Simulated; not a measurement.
# ReO6MgSr2, HSE06: a self-consistent calculation at fixed positions

Program: an electronic-structure code (development build), plane waves with its own PAW datasets. The cell is strained, with displaced atoms. It was generated, and needn't be a real material.

## Input

Lengths are in Å, energies in eV and positions fractional. Keys for the starting density, mixing and convergence are left out.

```yaml
crystal:
  lattice:
    - [0.117388, 5.242539, -0.059171]
    - [5.404346, 0.117388, -0.004011]
    - [2.76372, 2.722042, -3.987994]
  atoms:
    - { symbol: Re, position: [0.994519, 0.996809, 0.003846] }
    - { symbol: O, position: [0.240221, 0.24928, 0.005179] }
    - { symbol: O, position: [0.242543, 0.75927, 0.006588] }
    - { symbol: O, position: [0.757458, 0.747597, 0.999278] }
    - { symbol: O, position: [0.757601, 0.254344, 0.003271] }
    - { symbol: Mg, position: [0.484014, 0.496809, 0.006718] }
    - { symbol: O, position: [0.241087, 0.244475, 0.50507] }
    - { symbol: O, position: [0.753573, 0.741597, 0.504208] }
    - { symbol: Sr, position: [0.750935, 0.247189, 0.497279] }
    - { symbol: Sr, position: [0.251544, 0.759917, 0.499669] }
kpoints:
  mp_grid: { grid: [3, 2, 3], shift: [0, 0, 0] }
magnetization:
  spin_polarized: false
scf:
  occupations: { method: fermi_dirac }
hamiltonian:
  pseudopotentials: { kind: paw }
  xc: hse06
basis:
  ecutwfc: 420
```

## Result

The hybrid ran on the mesh above. Its free energy and density were then corrected to a 4×4×5 mesh, by adding the change that a PBE run showed between the two meshes.

- Free energy: -23298.5090 eV per cell, -2329.8509 eV per atom (its zero depends on the PAW datasets)
- Valence electrons: 81
- k-points at the start of the run: 10
- Spin: not polarised

Electrons near each atom are the smooth valence density's integral over a sphere (radii in Å: Re 1.40, O 0.95, Mg 1.40, Sr 1.40). The spheres may overlap, only waves up to 11 Å⁻¹ are summed, and the values aren't ionic charges.

| Atom | Electrons |
|---|---|
| Re 1 | 15.08 |
| O 2 | 5.85 |
| O 3 | 5.92 |
| O 4 | 5.84 |
| O 5 | 5.88 |
| Mg 6 | 10.81 |
| O 7 | 5.80 |
| O 8 | 5.80 |
| Sr 9 | 8.09 |
| Sr 10 | 8.10 |

Long-wave Fourier components of the smooth valence density, as its integral over the cell times exp(-iG·r), in electrons:

| h k l | d, Å | Re | Im |
|---|---|---|---|
| 0 1 1 | 4.462 | 2.06 | 0.09 |
| 0 1 0 | 4.459 | 3.10 | 0.00 |
| 1 0 1 | 4.412 | 3.03 | -0.39 |
| 1 0 0 | 4.324 | 3.93 | -0.45 |
| 0 0 1 | 3.956 | 16.0 | -0.86 |
| 1 1 1 | 3.845 | 15.9 | 0.70 |
| 1 -1 0 | 3.680 | 16.1 | -0.13 |
| 1 1 2 | 2.780 | 13.9 | -0.62 |
| 1 1 0 | 2.735 | 13.6 | -0.06 |
| 1 -1 1 | 2.714 | 13.7 | 0.63 |
| 0 2 1 | 2.700 | 13.6 | 1.25 |
| 1 -1 -1 | 2.675 | 13.3 | 0.61 |
| 2 0 1 | 2.619 | 13.0 | 1.62 |
| 1 0 2 | 2.376 | 0.07 | -0.24 |

This state isn't known to be the ground state.
